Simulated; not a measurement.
# Au2Ag2Te4, a composed functional: a self-consistent calculation at fixed positions

Program: an electronic-structure code (development build), plane waves with its own PAW datasets. The cell matches entry 9003557 of the Crystallography Open Database, at 1.019 times its volume per atom.

## Input

Lengths are in Å, energies in eV and positions fractional. Keys for the starting density, mixing and convergence are left out.

```yaml
crystal:
  lattice:
    - [5.155535, 0.0, 0.0]
    - [0.0, 4.446196, 0.0]
    - [0.005222, 0.0, 7.48277]
  atoms:
    - { symbol: Au, position: [0.0, 0.0, 0.0] }
    - { symbol: Au, position: [0.0, 0.0, 0.5] }
    - { symbol: Ag, position: [0.5, 0.5, 0.0] }
    - { symbol: Ag, position: [0.5, 0.5, 0.5] }
    - { symbol: Te, position: [0.6277, 0.0, 0.2509] }
    - { symbol: Te, position: [0.3723, 0.0, 0.7491] }
    - { symbol: Te, position: [0.1089, 0.5, 0.2582] }
    - { symbol: Te, position: [0.8911, 0.5, 0.7418] }
kpoints:
  mp_grid: { grid: [4, 4, 3], shift: [0.0, 0.5, 0.5] }
magnetization:
  spin_polarized: false
scf:
  occupations: { method: fermi_dirac }
  lower_state_search: "off"
hamiltonian:
  pseudopotentials: { kind: paw }
  xc: { exchange: b88, correlation: lda }
basis:
  ecutwfc: 420
```

## Result

- Free energy: -70128.9205 eV per cell, -8766.1151 eV per atom (its zero depends on the PAW datasets)
- Energy extrapolated to zero smearing: -70128.8511 eV per cell
- Valence electrons: 140
- k-points at the start of the run: 14
- Spin: not polarised

Electrons near each atom are the smooth valence density's integral over a sphere (radii in Å: Au 1.40, Ag 1.40, Te 1.40). The spheres may overlap, only waves up to 11 Å⁻¹ are summed, and the values aren't ionic charges.

| Atom | Electrons |
|---|---|
| Au 1 | 17.94 |
| Au 2 | 17.98 |
| Ag 3 | 18.11 |
| Ag 4 | 18.17 |
| Te 5 | 14.23 |
| Te 6 | 14.23 |
| Te 7 | 14.20 |
| Te 8 | 14.20 |

Long-wave Fourier components of the smooth valence density, as its integral over the cell times exp(-iG·r), in electrons:

| h k l | d, Å | Re | Im |
|---|---|---|---|
| 0 0 1 | 7.483 | -1.64 | 0.00 |
| 1 0 0 | 5.155 | 1.30 | 0.00 |
| 0 1 0 | 4.446 | -1.08 | 0.00 |
| 1 0 1 | 4.247 | 1.22 | 0.00 |
| 1 0 -1 | 4.244 | -2.91 | 0.00 |
| 0 1 1 | 3.822 | 1.03 | 0.00 |
| 0 1 -1 | 3.822 | 1.03 | 0.00 |
| 0 0 2 | 3.741 | 12.2 | 0.00 |
| 1 1 0 | 3.367 | 22.7 | 0.00 |
| 1 -1 0 | 3.367 | 22.7 | 0.00 |
| 1 1 1 | 3.071 | 26.8 | 0.00 |
| 1 -1 1 | 3.071 | 26.8 | 0.00 |
| 1 1 -1 | 3.070 | -25.1 | 0.00 |
| 1 -1 -1 | 3.070 | -25.1 | 0.00 |

This state isn't known to be the ground state.
